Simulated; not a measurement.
# NH3, a composed functional: a self-consistent calculation at fixed positions

Program: an electronic-structure code (development build), plane waves with its own PAW datasets. The system is an isolated atom, molecule or cluster in a periodic box.

## Input

Lengths are in Å, energies in eV and positions fractional. Keys for the starting density, mixing and convergence are left out.

```yaml
crystal:
  lattice:
    - [9.027184, 0.0, 0.0]
    - [0.0, 8.496601, 0.0]
    - [0.0, 0.0, 8.806824]
  atoms:
    - { symbol: "N", position: [0.484805135, 0.529104946, 0.468874726] }
    - { symbol: H, position: [0.416039779, 0.442020036, 0.426449736] }
    - { symbol: H, position: [0.583960221, 0.476141542, 0.487487617] }
    - { symbol: H, position: [0.445117629, 0.557979964, 0.573550264] }
kpoints:
  mp_grid: { grid: [1, 1, 1], shift: [0.0, 0.0, 0.0] }
magnetization:
  spin_polarized: false
scf:
  occupations: { method: methfessel_paxton, width: 0.0138 }
  lower_state_search: "off"
hamiltonian:
  pseudopotentials: { kind: paw }
  xc: { exchange: r2scan, correlation: pbe }
basis:
  ecutwfc: 500
```

## Result

- Free energy: -434.0119 eV per cell, -108.5030 eV per atom (its zero depends on the PAW datasets)
- Energy extrapolated to zero smearing: -434.0119 eV per cell
- Valence electrons: 8
- k-points at the start of the run: 1
- Spin: not polarised

Electrons near each atom are the smooth valence density's integral over a sphere (radii in Å: N 1.02, H 0.66). The spheres may overlap, only waves up to 11 Å⁻¹ are summed, and the values aren't ionic charges.

| Atom | Electrons |
|---|---|
| N 1 | 5.45 |
| H 2 | 0.94 |
| H 3 | 0.98 |
| H 4 | 0.97 |

Long-wave Fourier components of the smooth valence density, as its integral over the cell times exp(-iG·r), in electrons:

| h k l | d, Å | Re | Im |
|---|---|---|---|
| 1 0 0 | 9.027 | -7.36 | -0.76 |
| 0 0 1 | 8.807 | -7.32 | -1.12 |
| 0 1 0 | 8.497 | -7.33 | 0.89 |
| 1 0 1 | 6.304 | 6.63 | 1.69 |
| 1 0 -1 | 6.304 | 6.85 | -0.37 |
| 1 1 0 | 6.187 | 6.84 | -0.19 |
| 1 -1 0 | 6.187 | 6.66 | 1.54 |
| 0 1 1 | 6.115 | 6.74 | 0.22 |
| 0 1 -1 | 6.115 | 6.70 | -1.83 |
| 1 1 1 | 5.063 | -6.22 | -0.68 |
| 1 1 -1 | 5.063 | -6.36 | 1.09 |
| 1 -1 1 | 5.063 | -5.97 | -2.37 |
| 1 -1 -1 | 5.063 | -6.24 | -0.37 |
| 2 0 0 | 4.514 | 5.74 | 1.29 |

This state isn't known to be the ground state.
